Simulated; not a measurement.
# GaO2Cu, HSE06: a self-consistent calculation at fixed positions

Program: an electronic-structure code (development build), plane waves with its own PAW datasets. The cell is strained, with displaced atoms. It was generated, and needn't be a real material.

## Input

Lengths are in Å, energies in eV and positions fractional. Keys for the starting density, mixing and convergence are left out.

```yaml
crystal:
  lattice:
    - [0.8052, -1.376843, -2.631692]
    - [0.007287, 1.588031, -2.63356]
    - [5.240276, 1.337449, 2.591132]
  atoms:
    - { symbol: Ga, position: [0.470065, 0.520479, 0.486656] }
    - { symbol: O, position: [0.12037, 0.110137, 0.320379] }
    - { symbol: O, position: [0.885957, 0.90277, 0.666439] }
    - { symbol: Cu, position: [0.979846, 0.022536, 0.002082], spin: 1.0 }
kpoints:
  mp_grid: { grid: [4, 4, 2], shift: [0, 0, 0] }
magnetization:
  spin_polarized: true
scf:
  occupations: { method: fermi_dirac }
hamiltonian:
  pseudopotentials: { kind: paw }
  xc: hse06
basis:
  ecutwfc: 420
```

## Result

The hybrid ran on the mesh above. Its free energy and density were then corrected to a 7×7×3 mesh, by adding the change that a PBE run showed between the two meshes.

- Free energy: -11542.5210 eV per cell, -2885.6303 eV per atom (its zero depends on the PAW datasets)
- Valence electrons: 44
- k-points at the start of the run: 20
- Spin: collinear, with every site's spin moment under 0.01 μB

Electrons near each atom are the smooth valence density's integral over a sphere (radii in Å: Ga 1.40, O 0.95, Cu 1.40). The spheres may overlap, only waves up to 11 Å⁻¹ are summed, and the values aren't ionic charges.

| Atom | Electrons |
|---|---|
| Ga 1 | 12.58 |
| O 2 | 5.81 |
| O 3 | 5.76 |
| Cu 4 | 18.82 |

Long-wave Fourier components of the smooth valence density, as the integral over the cell of the density times exp(-iG·r), in electrons:

| h k l | d, Å | Re | Im |
|---|---|---|---|
| 0 0 1 | 5.748 | 0.92 | -1.37 |
| 0 0 2 | 2.874 | 18.1 | 0.66 |
| 1 0 0 | 2.637 | 11.4 | 0.03 |
| 1 1 -1 | 2.630 | 11.7 | -0.48 |
| 0 1 0 | 2.627 | 11.7 | -1.12 |
| 1 1 0 | 2.555 | 23.1 | 0.19 |
| 0 1 -1 | 2.545 | 22.7 | -3.55 |
| 1 0 -1 | 2.531 | 23.4 | 2.59 |
| 1 0 1 | 2.282 | 13.2 | 3.35 |
| 0 1 1 | 2.259 | 13.6 | -2.29 |
| 1 1 -2 | 2.255 | 13.7 | 0.25 |
| 1 1 1 | 2.122 | -1.50 | -1.27 |
| 0 1 -2 | 2.111 | -1.24 | 1.52 |
| 1 0 -2 | 2.090 | -1.73 | 2.31 |

This state isn't known to be the ground state.
